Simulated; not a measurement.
# O2GaLi, r2SCAN: a self-consistent calculation at fixed positions

Program: an electronic-structure code (development build), plane waves with its own PAW datasets. The cell is disordered. It was generated, and needn't be a real material.

## Input

Lengths are in Å, energies in eV and positions fractional. Keys for the starting density, mixing and convergence are left out.

```yaml
crystal:
  lattice:
    - [3.581485, 0.345054, 0.5571]
    - [0.819001, 3.229649, 0.262618]
    - [0.101922, 0.185924, 3.466298]
  atoms:
    - { symbol: O, position: [0.239225, 0.825601, 0.750051] }
    - { symbol: O, position: [0.435196, 0.335757, 0.509572] }
    - { symbol: Ga, position: [0.026823, 0.17105, 0.285967] }
    - { symbol: Li, position: [0.691929, 0.837929, 0.959789] }
kpoints:
  mp_grid: { grid: [5, 6, 5], shift: [0.5, 0.5, 0.0] }
magnetization:
  spin_polarized: false
scf:
  occupations: { method: fermi_dirac }
  lower_state_search: "off"
hamiltonian:
  pseudopotentials: { kind: paw }
  xc: r2scan
basis:
  ecutwfc: 500
```

## Result

- Free energy: -5129.2185 eV per cell, -1282.3046 eV per atom (its zero depends on the PAW datasets)
- Energy extrapolated to zero smearing: -5129.2128 eV per cell
- Valence electrons: 28
- k-points at the start of the run: 75
- Spin: not polarised

Electrons near each atom are the smooth valence density's integral over a sphere (radii in Å: O 0.95, Ga 1.40, Li 1.40). The spheres may overlap, only waves up to 11 Å⁻¹ are summed, and the values aren't ionic charges.

| Atom | Electrons |
|---|---|
| O 1 | 5.64 |
| O 2 | 5.60 |
| Ga 3 | 12.31 |
| Li 4 | 3.55 |

Long-wave Fourier components of the smooth valence density, as the integral over the cell of the density times exp(-iG·r), in electrons:

| h k l | d, Å | Re | Im |
|---|---|---|---|
| 0 0 1 | 3.401 | -4.84 | -3.79 |
| 1 0 0 | 3.379 | 4.66 | -6.36 |
| 0 1 0 | 3.128 | 5.19 | -6.39 |
| 1 1 0 | 2.798 | 5.52 | -5.34 |
| 1 0 1 | 2.600 | 3.63 | -4.68 |
| 1 1 1 | 2.402 | -8.73 | -1.21 |
| 0 1 1 | 2.399 | -8.46 | 4.37 |
| 1 0 -1 | 2.236 | -0.89 | 10.4 |
| 0 1 -1 | 2.216 | 11.4 | 7.44 |
| 1 -1 0 | 1.993 | 5.06 | 3.38 |
| 1 1 -1 | 1.980 | 3.24 | -1.30 |
| 1 -1 1 | 1.748 | 3.90 | -4.13 |
| 2 1 0 | 1.745 | 1.13 | -12.0 |
| 0 0 2 | 1.700 | -4.36 | 3.08 |

This state isn't known to be the ground state.
